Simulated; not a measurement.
# Li8I4Cl4, PBE: a self-consistent calculation at fixed positions

Program: an electronic-structure code (development build), plane waves with its own PAW datasets. The cell is a known structure type with other elements put in, then strained and with its atoms displaced. It was generated, and needn't be a real material.

## Input

Lengths are in Å, energies in eV and positions fractional. Keys for the starting density, mixing and convergence are left out.

```yaml
crystal:
  lattice:
    - [6.706912, 0.118685, -0.009341]
    - [0.118763, 6.834531, -0.02587]
    - [-0.012249, -0.033992, 8.956467]
  atoms:
    - { symbol: Li, position: [0.747246, 0.270322, 0.674024] }
    - { symbol: Li, position: [0.247685, 0.74763, 0.648129] }
    - { symbol: Li, position: [0.246175, 0.258147, 0.662422] }
    - { symbol: Li, position: [0.737778, 0.752815, 0.679489] }
    - { symbol: Li, position: [0.256996, 0.773385, 0.154832] }
    - { symbol: Li, position: [0.747887, 0.261392, 0.150528] }
    - { symbol: Li, position: [0.756102, 0.759022, 0.166659] }
    - { symbol: Li, position: [0.254346, 0.251291, 0.159068] }
    - { symbol: I, position: [0.998282, 0.027209, 0.497616] }
    - { symbol: I, position: [0.487977, 0.486436, 0.503265] }
    - { symbol: I, position: [0.473004, 0.500765, 0.00622] }
    - { symbol: I, position: [0.011088, 0.017621, 0.011873] }
    - { symbol: Cl, position: [0.997609, 0.493802, 0.25177] }
    - { symbol: Cl, position: [0.494819, 0.996269, 0.267507] }
    - { symbol: Cl, position: [0.503927, 0.004565, 0.762028] }
    - { symbol: Cl, position: [0.009389, 0.505359, 0.744475] }
kpoints:
  mp_grid: { grid: [3, 3, 2], shift: [0.0, 0.5, 0.5] }
magnetization:
  spin_polarized: false
scf:
  occupations: { method: fermi_dirac }
  lower_state_search: "off"
hamiltonian:
  pseudopotentials: { kind: paw }
  xc: pbe
basis:
  ecutwfc: 420
```

## Result

- Free energy: -36030.2960 eV per cell, -2251.8935 eV per atom (its zero depends on the PAW datasets)
- Energy extrapolated to zero smearing: -36030.2960 eV per cell
- Valence electrons: 120
- k-points at the start of the run: 9
- Spin: not polarised

Electrons near each atom are the smooth valence density's integral over a sphere (radii in Å: Li 1.40, I 1.40, Cl 1.28). The spheres may overlap, only waves up to 11 Å⁻¹ are summed, and the values aren't ionic charges.

| Atom | Electrons |
|---|---|
| Li 1 | 2.57 |
| Li 2 | 2.55 |
| Li 3 | 2.67 |
| Li 4 | 2.52 |
| Li 5 | 2.64 |
| Li 6 | 2.57 |
| Li 7 | 2.50 |
| Li 8 | 2.68 |
| I 9 | 15.15 |
| I 10 | 15.17 |
| I 11 | 15.18 |
| I 12 | 15.19 |
| Cl 13 | 6.22 |
| Cl 14 | 6.22 |
| Cl 15 | 6.22 |
| Cl 16 | 6.24 |

Long-wave Fourier components of the smooth valence density, as its integral over the cell times exp(-iG·r), in electrons:

| h k l | d, Å | Re | Im |
|---|---|---|---|
| 0 0 1 | 8.956 | -0.15 | -1.46 |
| 0 1 0 | 6.831 | -0.37 | -5.61 |
| 1 0 0 | 6.704 | -0.01 | -4.97 |
| 0 1 -1 | 5.451 | 0.55 | 3.43 |
| 0 1 1 | 5.412 | 0.35 | 0.28 |
| 1 0 -1 | 5.373 | 0.34 | -0.84 |
| 1 0 1 | 5.360 | -0.34 | -3.06 |
| 1 1 0 | 4.871 | 32.0 | -0.55 |
| 1 -1 0 | 4.703 | 32.0 | 5.07 |
| 0 0 2 | 4.478 | 24.4 | -17.3 |
| 1 1 -1 | 4.292 | 1.77 | 1.11 |
| 1 1 1 | 4.266 | -1.19 | -1.56 |
| 1 -1 1 | 4.170 | 0.09 | -1.09 |
| 1 -1 -1 | 4.158 | 0.60 | 1.66 |

This state isn't known to be the ground state.
